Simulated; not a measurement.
# Ir4Ge4Sr2, r2SCANh: a self-consistent calculation at fixed positions

Program: an electronic-structure code (development build), plane waves with its own PAW datasets. The cell is a known structure type with other elements put in, then strained and with its atoms displaced. It was generated, and needn't be a real material.

## Input

Lengths are in Å, energies in eV and positions fractional. Keys for the starting density, mixing and convergence are left out.

```yaml
crystal:
  lattice:
    - [4.332066, 0.001806, -0.024053]
    - [0.001806, 4.229845, -0.009534]
    - [-0.057239, -0.022688, 10.282439]
  atoms:
    - { symbol: Ir, position: [0.011227, 0.042657, 0.989808] }
    - { symbol: Ir, position: [0.529421, 0.51804, 0.980858] }
    - { symbol: Ge, position: [0.970162, 0.554238, 0.849304] }
    - { symbol: Ge, position: [0.507946, 0.980839, 0.12861] }
    - { symbol: Sr, position: [0.978281, 0.490655, 0.256335] }
    - { symbol: Sr, position: [0.48198, 0.039115, 0.743947] }
    - { symbol: Ge, position: [0.984913, 0.041797, 0.506207] }
    - { symbol: Ge, position: [0.483668, 0.489574, 0.528424] }
    - { symbol: Ir, position: [0.989438, 0.529764, 0.633746] }
    - { symbol: Ir, position: [0.483857, 0.028475, 0.361881] }
kpoints:
  mp_grid: { grid: [3, 3, 1], shift: [0, 0, 0] }
magnetization:
  spin_polarized: false
scf:
  occupations: { method: fermi_dirac, width: 0.0485 }
hamiltonian:
  pseudopotentials: { kind: paw }
  xc: r2scanh
basis:
  ecutwfc: 500
```

## Result

The hybrid ran on the mesh above. Its free energy and density were then corrected to a 4×4×2 mesh, by adding the change that an r2SCAN run showed between the two meshes.

- Free energy: -72113.9256 eV per cell, -7211.3926 eV per atom (its zero depends on the PAW datasets)
- Valence electrons: 144
- k-points at the start of the run: 5
- Spin: not polarised

Electrons near each atom are the smooth valence density's integral over a sphere (radii in Å: Ir 1.40, Ge 1.40, Sr 1.40). The spheres may overlap, only waves up to 11 Å⁻¹ are summed, and the values aren't ionic charges.

| Atom | Electrons |
|---|---|
| Ir 1 | 15.99 |
| Ir 2 | 16.00 |
| Ge 3 | 13.65 |
| Ge 4 | 13.27 |
| Sr 5 | 8.08 |
| Sr 6 | 8.18 |
| Ge 7 | 13.20 |
| Ge 8 | 13.24 |
| Ir 9 | 16.50 |
| Ir 10 | 16.12 |

Long-wave Fourier components of the smooth valence density, as its integral over the cell times exp(-iG·r), in electrons:

| h k l | d, Å | Re | Im |
|---|---|---|---|
| 0 0 1 | 10.282 | 0.73 | 6.81 |
| 0 0 2 | 5.141 | 28.0 | -0.68 |
| 1 0 0 | 4.332 | 0.00 | 3.80 |
| 0 1 0 | 4.230 | -0.30 | -2.34 |
| 1 0 -1 | 4.008 | -0.13 | -18.0 |
| 1 0 1 | 3.976 | -2.87 | 24.6 |
| 0 1 -1 | 3.918 | 5.67 | 29.8 |
| 0 1 1 | 3.906 | -2.43 | -20.3 |
| 0 0 3 | 3.427 | 4.92 | 9.62 |
| 1 0 -2 | 3.331 | -0.85 | 0.24 |
| 1 0 2 | 3.295 | -1.34 | 0.94 |
| 0 1 -2 | 3.273 | 0.82 | -7.21 |
| 0 1 2 | 3.259 | 3.81 | -1.55 |
| 1 1 0 | 3.028 | -10.2 | -3.85 |

This state isn't known to be the ground state.
